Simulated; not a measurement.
# BiO8Be2Ag, a composed functional: a self-consistent calculation at fixed positions

Program: an electronic-structure code (development build), plane waves with its own PAW datasets. The cell is a known structure type with other elements put in, at an estimated volume, with no exact symmetry. It was generated, and needn't be a real material.

## Input

Lengths are in Å, energies in eV and positions fractional. Keys for the starting density, mixing and convergence are left out.

```yaml
crystal:
  lattice:
    - [-0.08483178, 4.99802884, -0.01042478]
    - [4.86020508, -0.08483178, 0.07190632]
    - [2.30383642, 2.46875447, -5.9379577]
  atoms:
    - { symbol: Bi, position: [0.50065, 0.474701, 0.022086] }
    - { symbol: O, position: [0.184425, 0.360802, 0.845781] }
    - { symbol: O, position: [0.654299, 0.046366, 0.138441] }
    - { symbol: O, position: [0.926958, 0.838037, 0.874597] }
    - { symbol: O, position: [0.187153, 0.799273, 0.166868] }
    - { symbol: Be, position: [0.011541, 0.014362, 0.001136] }
    - { symbol: O, position: [0.741372, 0.42604, 0.6454] }
    - { symbol: O, position: [0.59167, 0.394643, 0.335541] }
    - { symbol: O, position: [0.556803, 0.924819, 0.679493] }
    - { symbol: O, position: [0.084906, 0.221644, 0.315753] }
    - { symbol: Ag, position: [0.244096, 0.745011, 0.480882] }
    - { symbol: Be, position: [0.735109, 0.249103, 0.505039] }
kpoints:
  mp_grid: { grid: [4, 4, 3], shift: [0.5, 0.5, 0.0] }
magnetization:
  spin_polarized: false
scf:
  occupations: { method: fermi_dirac }
  lower_state_search: "off"
hamiltonian:
  pseudopotentials: { kind: paw }
  xc: { exchange: { slater: 0.28, rpw86: 0.72 }, correlation: pbe }
basis:
  ecutwfc: 420
```

## Result

- Free energy: -24611.5529 eV per cell, -2050.9627 eV per atom (its zero depends on the PAW datasets)
- Energy extrapolated to zero smearing: -24611.3213 eV per cell
- Valence electrons: 86
- k-points at the start of the run: 24
- Spin: not polarised

Electrons near each atom are the smooth valence density's integral over a sphere (radii in Å: Bi 1.40, O 0.95, Be 1.31, Ag 1.40). The spheres may overlap, only waves up to 11 Å⁻¹ are summed, and the values aren't ionic charges.

| Atom | Electrons |
|---|---|
| Bi 1 | 12.53 |
| O 2 | 5.42 |
| O 3 | 5.44 |
| O 4 | 5.46 |
| O 5 | 5.42 |
| Be 6 | 3.95 |
| O 7 | 5.47 |
| O 8 | 5.49 |
| O 9 | 5.38 |
| O 10 | 5.41 |
| Ag 11 | 17.64 |
| Be 12 | 4.82 |

Long-wave Fourier components of the smooth valence density, as its integral over the cell times exp(-iG·r), in electrons:

| h k l | d, Å | Re | Im |
|---|---|---|---|
| 0 0 1 | 5.967 | -2.09 | -4.60 |
| 1 0 1 | 4.614 | -9.98 | 11.2 |
| 1 0 0 | 4.603 | -8.42 | -10.2 |
| 0 1 0 | 4.544 | -7.23 | 8.18 |
| 0 1 1 | 4.454 | -4.98 | -10.7 |
| 1 -1 0 | 3.544 | -6.57 | -1.73 |
| 1 1 1 | 3.424 | -7.23 | -2.39 |
| 0 1 -1 | 3.122 | 1.22 | -6.63 |
| 1 0 2 | 3.117 | 4.11 | 1.27 |
| 1 0 -1 | 3.107 | 2.87 | 6.22 |
| 1 -1 1 | 3.079 | 19.4 | 4.06 |
| 0 1 2 | 3.035 | -4.44 | 7.89 |
| 1 -1 -1 | 3.016 | 23.8 | -0.56 |
| 1 1 0 | 2.993 | 21.0 | 4.12 |

This state isn't known to be the ground state.
